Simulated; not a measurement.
# Ag4S6Ge2, r2SCAN with spin-orbit coupling: a self-consistent calculation at fixed positions

Program: an electronic-structure code (development build), plane waves with its own PAW datasets. The cell is strained, with displaced atoms. It was generated, and needn't be a real material.

## Input

Lengths are in Å, energies in eV and positions fractional. Keys for the starting density, mixing and convergence are left out.

```yaml
crystal:
  lattice:
    - [5.729367, 3.560218, 0.058884]
    - [5.817168, -3.706461, 0.126514]
    - [-0.099751, 0.060608, -6.478794]
  atoms:
    - { symbol: Ag, position: [0.001738, 0.308835, 0.027953] }
    - { symbol: Ag, position: [0.000863, 0.697978, 0.529622] }
    - { symbol: Ag, position: [0.689694, 0.008122, 0.029041] }
    - { symbol: Ag, position: [0.30557, 0.012169, 0.52332] }
    - { symbol: S, position: [0.316923, 0.691193, 0.69438] }
    - { symbol: S, position: [0.687183, 0.319317, 0.182904] }
    - { symbol: S, position: [0.952495, 0.317763, 0.596718] }
    - { symbol: S, position: [0.044733, 0.665447, 0.107022] }
    - { symbol: S, position: [0.674727, 0.040172, 0.597479] }
    - { symbol: S, position: [0.348339, 0.931514, 0.097] }
    - { symbol: Ge, position: [0.408341, 0.593725, 0.045887] }
    - { symbol: Ge, position: [0.592085, 0.39952, 0.552557] }
kpoints:
  mp_grid: { grid: [3, 3, 3], shift: [0.5, 0.0, 0.5] }
magnetization:
  noncollinear: true
  spin_orbit: true
scf:
  occupations: { method: methfessel_paxton, width: 0.1296 }
hamiltonian:
  pseudopotentials: { kind: paw_fr }
  xc: r2scan
basis:
  ecutwfc: 500
```

## Result

- Free energy: -44419.0949 eV per cell, -3701.5912 eV per atom (its zero depends on the PAW datasets)
- Energy extrapolated to zero smearing: -44419.0949 eV per cell
- Valence electrons: 140
- k-points at the start of the run: 14
- Spin: spinor wavefunctions, with every site's spin moment under 0.01 μB

Electrons near each atom are the smooth valence density's integral over a sphere (radii in Å: Ag 1.40, S 1.32, Ge 1.40). The spheres may overlap, only waves up to 11 Å⁻¹ are summed, and the values aren't ionic charges.

| Atom | Electrons |
|---|---|
| Ag 1 | 18.01 |
| Ag 2 | 18.03 |
| Ag 3 | 18.04 |
| Ag 4 | 18.02 |
| S 5 | 5.46 |
| S 6 | 5.54 |
| S 7 | 5.34 |
| S 8 | 5.30 |
| S 9 | 5.33 |
| S 10 | 5.37 |
| Ge 11 | 13.18 |
| Ge 12 | 13.04 |

Long-wave Fourier components of the smooth valence density, as the integral over the cell of the density times exp(-iG·r), in electrons:

| h k l | d, Å | Re | Im |
|---|---|---|---|
| 0 0 1 | 6.476 | 0.24 | -0.06 |
| 0 1 0 | 6.216 | 3.02 | -1.63 |
| 1 0 0 | 6.081 | 1.71 | 0.09 |
| 1 1 0 | 5.770 | 6.23 | 0.85 |
| 0 1 -1 | 4.558 | 0.46 | -10.4 |
| 1 0 -1 | 4.436 | -3.51 | 11.8 |
| 1 0 1 | 4.430 | 1.23 | 11.8 |
| 0 1 1 | 4.414 | -3.87 | -10.6 |
| 1 1 -1 | 4.376 | 1.24 | -1.91 |
| 1 1 1 | 4.243 | 0.23 | -0.18 |
| 1 -1 0 | 3.632 | -26.6 | -0.06 |
| 1 2 0 | 3.434 | -54.2 | 1.30 |
| 2 1 0 | 3.366 | -53.1 | 1.16 |
| 0 0 2 | 3.238 | 65.7 | -44.8 |

This state isn't known to be the ground state.
